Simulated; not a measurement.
# Si4Ru6Y2, LDA: a self-consistent calculation at fixed positions

Program: an electronic-structure code (development build), plane waves with its own PAW datasets. The cell is a known structure type with other elements put in, at an estimated volume. It was generated, and needn't be a real material.

## Input

Lengths are in Å, energies in eV and positions fractional. Keys for the starting density, mixing and convergence are left out.

```yaml
crystal:
  lattice:
    - [2.76426744, 4.78785098, 0.0]
    - [-2.76426744, 4.78785098, 0.0]
    - [0.0, 0.0, 6.93501766]
  atoms:
    - { symbol: Si, position: [0.3333, 0.3334, 0.0] }
    - { symbol: Si, position: [0.6666, 0.6667, 0.5] }
    - { symbol: Si, position: [0.6667, 0.6666, 0.0] }
    - { symbol: Si, position: [0.3334, 0.3333, 0.5] }
    - { symbol: Ru, position: [0.48, 0.51, 0.25] }
    - { symbol: Ru, position: [0.49, 0.99, 0.75] }
    - { symbol: Ru, position: [0.01, 0.48, 0.25] }
    - { symbol: Ru, position: [0.52, 0.49, 0.75] }
    - { symbol: Ru, position: [0.51, 0.01, 0.25] }
    - { symbol: Ru, position: [0.99, 0.52, 0.75] }
    - { symbol: "Y", position: [0.0, 0.0, 0.0] }
    - { symbol: "Y", position: [0.0, 0.0, 0.5] }
kpoints:
  mp_grid: { grid: [4, 4, 3], shift: [0.0, 0.0, 0.0] }
magnetization:
  spin_polarized: false
scf:
  occupations: { method: fermi_dirac, width: 0.105 }
  lower_state_search: "off"
hamiltonian:
  pseudopotentials: { kind: paw }
  xc: lda
basis:
  ecutwfc: 420
```

## Result

- Free energy: -44483.2350 eV per cell, -3706.9362 eV per atom (its zero depends on the PAW datasets)
- Energy extrapolated to zero smearing: -44483.0463 eV per cell
- Valence electrons: 134
- k-points at the start of the run: 26
- Spin: not polarised

Electrons near each atom are the smooth valence density's integral over a sphere (radii in Å: Si 1.40, Ru 1.40, Y 1.40). The spheres may overlap, only waves up to 11 Å⁻¹ are summed, and the values aren't ionic charges.

| Atom | Electrons |
|---|---|
| Si 1 | 4.34 |
| Si 2 | 4.34 |
| Si 3 | 4.34 |
| Si 4 | 4.34 |
| Ru 5 | 15.62 |
| Ru 6 | 15.62 |
| Ru 7 | 15.62 |
| Ru 8 | 15.62 |
| Ru 9 | 15.62 |
| Ru 10 | 15.62 |
| Y 11 | 8.87 |
| Y 12 | 8.87 |

Long-wave Fourier components of the smooth valence density, as its integral over the cell times exp(-iG·r), in electrons:

| h k l | d, Å | Re | Im |
|---|---|---|---|
| 0 1 0 | 4.788 | -14.9 | 0.00 |
| 1 0 0 | 4.788 | -14.9 | 0.00 |
| 1 1 0 | 4.788 | -14.9 | 0.00 |
| 0 1 1 | 3.940 | -3.00 | 0.00 |
| 0 1 -1 | 3.940 | 3.00 | 0.00 |
| 1 0 1 | 3.940 | -3.00 | 0.00 |
| 1 0 -1 | 3.940 | 3.00 | 0.00 |
| 1 1 1 | 3.940 | 3.00 | 0.00 |
| 1 1 -1 | 3.940 | -3.00 | 0.00 |
| 0 0 2 | 3.467 | -47.0 | 0.00 |
| 0 1 2 | 2.808 | 25.8 | 0.00 |
| 0 1 -2 | 2.808 | 25.8 | 0.00 |
| 1 0 2 | 2.808 | 25.8 | 0.00 |
| 1 0 -2 | 2.808 | 25.8 | 0.00 |

This state isn't known to be the ground state.
